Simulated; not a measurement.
# Nb2, PBEsol +U with spin-orbit coupling: a self-consistent calculation at fixed positions

Program: an electronic-structure code (development build), plane waves with its own PAW datasets. The cell is a known structure type with other elements put in, at an estimated volume. It was generated, and needn't be a real material.

## Input

Lengths are in Å, energies in eV and positions fractional. Keys for the starting density, mixing and convergence are left out.

```yaml
crystal:
  lattice:
    - [1.425845, 2.469635, 0.0]
    - [-1.425845, 2.469635, 0.0]
    - [0.0, 0.0, 4.471657]
  atoms:
    - { symbol: Nb, position: [0.33333, 0.33334, 0.25], spin: 1, spin_axis: [0.09855, -0.11036, -0.98899] }
    - { symbol: Nb, position: [0.66666, 0.66667, 0.75], spin: 1, spin_axis: [0.09855, -0.11036, -0.98899] }
kpoints:
  mp_grid: { grid: [7, 7, 4], shift: [0.0, 0.0, 0.5] }
magnetization:
  noncollinear: true
  spin_orbit: true
scf:
  occupations: { method: cold, width: 0.0262 }
hamiltonian:
  pseudopotentials: { kind: paw_fr }
  xc: pbesol
  hubbard:
    projectors: all-electron-ortho-atomic
    sites: [{ species: Nb, l: d, u_eff: 2.0 }]
basis:
  ecutwfc: 420
```

## Result

- Free energy: -8986.7624 eV per cell, -4493.3812 eV per atom (its zero depends on the PAW datasets)
- Energy extrapolated to zero smearing: -8986.7625 eV per cell
- Valence electrons: 26
- k-points at the start of the run: 98
- Spin: spinor wavefunctions, with every site's spin moment under 0.01 μB

Electrons near each atom are the smooth valence density's integral over a sphere (radii in Å: Nb 1.40). The spheres may overlap, only waves up to 11 Å⁻¹ are summed, and the values aren't ionic charges.

| Atom | Electrons |
|---|---|
| Nb 1 | 11.85 |
| Nb 2 | 11.85 |

Eigenvalues of the Hubbard occupation matrices (spin and orbital together):

- Nb 1 4d: 0.41 0.41 0.42 0.42 0.44 0.44 0.45 0.45 0.50 0.50
- Nb 2 4d: 0.41 0.41 0.42 0.42 0.44 0.44 0.45 0.45 0.50 0.50

Long-wave Fourier components of the smooth valence density, as its integral over the cell times exp(-iG·r), in electrons:

| h k l | d, Å | Re | Im |
|---|---|---|---|
| 0 1 0 | 2.470 | -5.35 | 0.00 |
| 1 0 0 | 2.470 | -5.35 | 0.00 |
| 1 1 0 | 2.470 | -5.35 | 0.00 |
| 0 0 2 | 2.236 | -8.98 | 0.00 |
| 1 0 1 | 2.162 | -7.38 | 0.00 |
| 1 0 -1 | 2.162 | 7.38 | 0.00 |
| 0 1 1 | 2.162 | -7.38 | 0.00 |
| 0 1 -1 | 2.162 | 7.38 | 0.00 |
| 1 1 1 | 2.162 | 7.38 | 0.00 |
| 1 1 -1 | 2.162 | -7.38 | 0.00 |
| 0 1 2 | 1.657 | 2.46 | 0.00 |
| 0 1 -2 | 1.657 | 2.46 | 0.00 |
| 1 0 2 | 1.657 | 2.46 | 0.00 |
| 1 0 -2 | 1.657 | 2.46 | 0.00 |

This state isn't known to be the ground state.
